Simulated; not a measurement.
# TmN, PBE: a self-consistent calculation at fixed positions

Program: an electronic-structure code (development build), plane waves with its own PAW datasets. The cell is a known structure type with other elements put in, then strained and with its atoms displaced. It was generated, and needn't be a real material.

## Input

Lengths are in Å, energies in eV and positions fractional. Keys for the starting density, mixing and convergence are left out.

```yaml
crystal:
  lattice:
    - [-0.00895, 2.359735, 2.322973]
    - [2.430128, -0.087505, 2.401528]
    - [2.311069, 2.319231, 0.031554]
  atoms:
    - { symbol: Tm, position: [0.938407, 0.031022, 0.001887] }
    - { symbol: "N", position: [0.454532, 0.460708, 0.573597] }
kpoints:
  mp_grid: { grid: [7, 6, 7], shift: [0.5, 0.5, 0.5] }
magnetization:
  spin_polarized: false
scf:
  occupations: { method: fermi_dirac }
  lower_state_search: "off"
hamiltonian:
  pseudopotentials: { kind: paw }
  xc: pbe
basis:
  ecutwfc: 420
```

## Result

- Free energy: -13297.6835 eV per cell, -6648.8417 eV per atom (its zero depends on the PAW datasets)
- Energy extrapolated to zero smearing: -13297.5326 eV per cell
- Valence electrons: 28
- k-points at the start of the run: 147
- Spin: not polarised

Electrons near each atom are the smooth valence density's integral over a sphere (radii in Å: Tm 1.40, N 1.02). The spheres may overlap, only waves up to 11 Å⁻¹ are summed, and the values aren't ionic charges.

| Atom | Electrons |
|---|---|
| Tm 1 | 21.16 |
| N 2 | 4.88 |

Long-wave Fourier components of the smooth valence density, as its integral over the cell times exp(-iG·r), in electrons:

| h k l | d, Å | Re | Im |
|---|---|---|---|
| 0 1 0 | 2.844 | 11.7 | -3.78 |
| 1 0 0 | 2.720 | 10.7 | 4.69 |
| 1 1 1 | 2.709 | 11.4 | 2.43 |
| 0 0 1 | 2.660 | 11.8 | 1.23 |
| 1 0 1 | 2.380 | 15.2 | 4.40 |
| 0 1 1 | 2.371 | 15.8 | -3.33 |
| 1 1 0 | 2.344 | 15.4 | 3.93 |
| 1 -1 0 | 1.726 | 9.64 | 5.41 |
| 1 2 1 | 1.706 | 11.0 | 0.32 |
| 0 1 -1 | 1.685 | 10.4 | -0.79 |
| 2 1 1 | 1.655 | 9.04 | 5.43 |
| 1 1 2 | 1.637 | 10.2 | 1.02 |
| 1 0 -1 | 1.630 | 9.28 | 4.40 |
| 0 2 1 | 1.471 | 6.30 | -3.09 |

This state isn't known to be the ground state.
